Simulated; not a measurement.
# SmBPd3, a composed functional: a self-consistent calculation at fixed positions

Program: an electronic-structure code (development build), plane waves with its own PAW datasets. The cell is strained, with displaced atoms. It was generated, and needn't be a real material.

## Input

Lengths are in Å, energies in eV and positions fractional. Keys for the starting density, mixing and convergence are left out.

```yaml
crystal:
  lattice:
    - [4.164005, -0.000622, 0.000325]
    - [-0.000622, 4.16463, 0.000612]
    - [0.000325, 0.000612, 4.162769]
  atoms:
    - { symbol: Sm, position: [0.00719, 0.993435, 0.02361] }
    - { symbol: B, position: [0.473312, 0.453578, 0.512489] }
    - { symbol: Pd, position: [0.017039, 0.526953, 0.48671] }
    - { symbol: Pd, position: [0.519789, 0.98541, 0.486633] }
    - { symbol: Pd, position: [0.515739, 0.448787, 0.032338] }
kpoints:
  mp_grid: { grid: [4, 4, 4], shift: [0.0, 0.0, 0.0] }
magnetization:
  spin_polarized: false
scf:
  occupations: { method: fermi_dirac }
  lower_state_search: "off"
hamiltonian:
  pseudopotentials: { kind: paw }
  xc: { exchange: pbe, correlation: lyp }
basis:
  ecutwfc: 420
```

## Result

- Free energy: -29299.2699 eV per cell, -5859.8540 eV per atom (its zero depends on the PAW datasets)
- Energy extrapolated to zero smearing: -29298.9771 eV per cell
- Valence electrons: 73
- k-points at the start of the run: 36
- Spin: not polarised

Electrons near each atom are the smooth valence density's integral over a sphere (radii in Å: Sm 1.40, B 1.15, Pd 1.40). The spheres may overlap, only waves up to 11 Å⁻¹ are summed, and the values aren't ionic charges.

| Atom | Electrons |
|---|---|
| Sm 1 | 13.93 |
| B 2 | 3.54 |
| Pd 3 | 17.74 |
| Pd 4 | 17.73 |
| Pd 5 | 17.72 |

Long-wave Fourier components of the smooth valence density, as its integral over the cell times exp(-iG·r), in electrons:

| h k l | d, Å | Re | Im |
|---|---|---|---|
| 0 1 0 | 4.165 | -4.01 | -0.93 |
| 1 0 0 | 4.164 | -4.86 | 0.79 |
| 0 0 1 | 4.163 | -5.28 | -6.77 |
| 1 -1 0 | 2.945 | -2.40 | -3.85 |
| 0 1 1 | 2.945 | -1.49 | -4.97 |
| 1 0 1 | 2.944 | -1.28 | 1.74 |
| 1 1 0 | 2.944 | -1.61 | 6.69 |
| 0 1 -1 | 2.944 | -0.69 | -6.61 |
| 1 0 -1 | 2.944 | -1.70 | -0.14 |
| 1 -1 -1 | 2.404 | 33.5 | -4.56 |
| 1 -1 1 | 2.404 | 32.0 | -6.77 |
| 1 1 1 | 2.404 | 33.9 | -2.57 |
| 1 1 -1 | 2.403 | 32.6 | -0.06 |
| 0 2 0 | 2.082 | 27.3 | 4.31 |

This state isn't known to be the ground state.
